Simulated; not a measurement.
# B4Ag4S4N4, a composed functional: a self-consistent calculation at fixed positions

Program: an electronic-structure code (development build), plane waves with its own PAW datasets. The cell is a known structure type with other elements put in, then strained and with its atoms displaced. It was generated, and needn't be a real material.

## Input

Lengths are in Å, energies in eV and positions fractional. Keys for the starting density, mixing and convergence are left out.

```yaml
crystal:
  lattice:
    - [4.71663, 4.085485, -0.108625]
    - [4.530669, -3.881301, 0.186754]
    - [0.45764, 0.314045, -8.018474]
  atoms:
    - { symbol: B, position: [0.575594, 0.204921, 0.906401] }
    - { symbol: B, position: [0.305012, 0.928633, 0.597533] }
    - { symbol: B, position: [0.441265, 0.797381, 0.079837] }
    - { symbol: B, position: [0.6913, 0.070186, 0.401456] }
    - { symbol: Ag, position: [0.712419, 0.527871, 0.582183] }
    - { symbol: Ag, position: [0.96467, 0.723192, 0.910886] }
    - { symbol: Ag, position: [0.271522, 0.443332, 0.410362] }
    - { symbol: Ag, position: [0.043037, 0.230358, 0.102947] }
    - { symbol: S, position: [0.749965, 0.298775, 0.295798] }
    - { symbol: S, position: [0.175109, 0.772455, 0.205843] }
    - { symbol: S, position: [0.284819, 0.694239, 0.703108] }
    - { symbol: S, position: [0.810147, 0.235424, 0.813644] }
    - { symbol: "N", position: [0.388777, 0.235465, 0.943594] }
    - { symbol: "N", position: [0.27683, 0.140844, 0.538487] }
    - { symbol: "N", position: [0.629214, 0.766752, 0.030718] }
    - { symbol: "N", position: [0.733598, 0.837786, 0.458077] }
kpoints:
  mp_grid: { grid: [3, 3, 3], shift: [0.5, 0.5, 0.5] }
magnetization:
  spin_polarized: false
scf:
  occupations: { method: fermi_dirac }
  lower_state_search: "off"
hamiltonian:
  pseudopotentials: { kind: paw }
  xc: { exchange: { rpbe: 0.68, slater: 0.32 }, correlation: pbe }
basis:
  ecutwfc: 420
```

## Result

- Free energy: -35822.6111 eV per cell, -2238.9132 eV per atom (its zero depends on the PAW datasets)
- Energy extrapolated to zero smearing: -35822.3713 eV per cell
- Valence electrons: 132
- k-points at the start of the run: 14
- Spin: not polarised

Electrons near each atom are the smooth valence density's integral over a sphere (radii in Å: B 1.15, Ag 1.40, S 1.32, N 1.02). The spheres may overlap, only waves up to 11 Å⁻¹ are summed, and the values aren't ionic charges.

| Atom | Electrons |
|---|---|
| B 1 | 4.65 |
| B 2 | 3.77 |
| B 3 | 4.07 |
| B 4 | 3.37 |
| Ag 5 | 17.95 |
| Ag 6 | 17.90 |
| Ag 7 | 17.95 |
| Ag 8 | 17.95 |
| S 9 | 5.63 |
| S 10 | 5.25 |
| S 11 | 5.56 |
| S 12 | 5.54 |
| N 13 | 5.08 |
| N 14 | 4.87 |
| N 15 | 5.10 |
| N 16 | 4.71 |

Long-wave Fourier components of the smooth valence density, as its integral over the cell times exp(-iG·r), in electrons:

| h k l | d, Å | Re | Im |
|---|---|---|---|
| 0 0 1 | 8.005 | -0.54 | -1.36 |
| 1 0 0 | 6.148 | 15.5 | -0.19 |
| 0 1 0 | 5.902 | -23.2 | -2.79 |
| 1 0 1 | 5.100 | 10.3 | -3.15 |
| 0 1 -1 | 4.811 | 37.1 | 4.99 |
| 0 1 1 | 4.691 | 3.78 | -0.19 |
| 1 0 -1 | 4.679 | 38.8 | 4.34 |
| 1 1 0 | 4.615 | -7.78 | -1.76 |
| 1 1 1 | 4.080 | -4.07 | 1.55 |
| 0 0 2 | 4.003 | 29.3 | 1.85 |
| 1 -1 0 | 3.972 | 12.4 | -1.96 |
| 1 1 -1 | 3.921 | -2.25 | 0.73 |
| 1 -1 1 | 3.670 | 21.7 | -3.85 |
| 1 0 2 | 3.500 | 4.03 | 2.13 |

This state isn't known to be the ground state.
